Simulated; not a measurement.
# O4Br4Ag4S4, PBE: a self-consistent calculation at fixed positions

Program: an electronic-structure code (development build), plane waves with its own PAW datasets. The cell is a known structure type with other elements put in, at an estimated volume. It was generated, and needn't be a real material.

## Input

Lengths are in Å, energies in eV and positions fractional. Keys for the starting density, mixing and convergence are left out.

```yaml
crystal:
  lattice:
    - [9.144913, 0.0, 0.0]
    - [0.0, 4.417956, 0.0]
    - [0.0, 0.0, 8.934489]
  atoms:
    - { symbol: O, position: [0.25, 0.5, 0.76843] }
    - { symbol: O, position: [0.75, 0.5, 0.23157] }
    - { symbol: Br, position: [0.25, 0.0, 0.984] }
    - { symbol: Br, position: [0.75, 0.0, 0.016] }
    - { symbol: Br, position: [0.25, 0.0, 0.4843] }
    - { symbol: Br, position: [0.75, 0.0, 0.5157] }
    - { symbol: Ag, position: [0.0768, 0.0, 0.2061] }
    - { symbol: Ag, position: [0.4232, 0.0, 0.2061] }
    - { symbol: Ag, position: [0.5768, 0.0, 0.7939] }
    - { symbol: Ag, position: [0.9232, 0.0, 0.7939] }
    - { symbol: S, position: [0.0058, 0.5, 0.7497] }
    - { symbol: S, position: [0.4942, 0.5, 0.7497] }
    - { symbol: S, position: [0.5058, 0.5, 0.2503] }
    - { symbol: S, position: [0.9942, 0.5, 0.2503] }
    - { symbol: O, position: [0.0, 0.5, 0.5] }
    - { symbol: O, position: [0.5, 0.5, 0.5] }
kpoints:
  mp_grid: { grid: [2, 4, 2], shift: [0.5, 0.5, 0.0] }
magnetization:
  spin_polarized: false
scf:
  occupations: { method: gaussian, width: 0.0995 }
  lower_state_search: "off"
hamiltonian:
  pseudopotentials: { kind: paw }
  xc: pbe
basis:
  ecutwfc: 420
```

## Result

- Free energy: -47353.4167 eV per cell, -2959.5885 eV per atom (its zero depends on the PAW datasets)
- Energy extrapolated to zero smearing: -47353.3556 eV per cell
- Valence electrons: 152
- k-points at the start of the run: 4
- Spin: not polarised

Electrons near each atom are the smooth valence density's integral over a sphere (radii in Å: O 0.95, Br 1.40, Ag 1.40, S 1.32). The spheres may overlap, only waves up to 11 Å⁻¹ are summed, and the values aren't ionic charges.

| Atom | Electrons |
|---|---|
| O 1 | 5.23 |
| O 2 | 5.23 |
| Br 3 | 6.03 |
| Br 4 | 6.03 |
| Br 5 | 5.81 |
| Br 6 | 5.81 |
| Ag 7 | 18.09 |
| Ag 8 | 18.09 |
| Ag 9 | 18.09 |
| Ag 10 | 18.09 |
| S 11 | 5.08 |
| S 12 | 5.08 |
| S 13 | 5.08 |
| S 14 | 5.08 |
| O 15 | 5.22 |
| O 16 | 5.22 |

Long-wave Fourier components of the smooth valence density, as its integral over the cell times exp(-iG·r), in electrons:

| h k l | d, Å | Re | Im |
|---|---|---|---|
| 0 0 1 | 8.934 | 9.10 | 0.00 |
| 1 0 1 | 6.391 | -18.6 | 0.00 |
| 1 0 -1 | 6.391 | 18.6 | 0.00 |
| 2 0 0 | 4.572 | 32.6 | 0.00 |
| 0 0 2 | 4.467 | -49.9 | 0.00 |
| 0 1 0 | 4.418 | 43.4 | 0.00 |
| 2 0 1 | 4.070 | -2.06 | 0.00 |
| 2 0 -1 | 4.070 | -2.06 | 0.00 |
| 1 0 2 | 4.014 | -8.78 | 0.00 |
| 1 0 -2 | 4.014 | 8.78 | 0.00 |
| 0 1 1 | 3.960 | 24.9 | 0.00 |
| 0 1 -1 | 3.960 | 24.9 | 0.00 |
| 1 1 1 | 3.634 | -35.3 | 0.00 |
| 1 1 -1 | 3.634 | 35.3 | 0.00 |

This state isn't known to be the ground state.
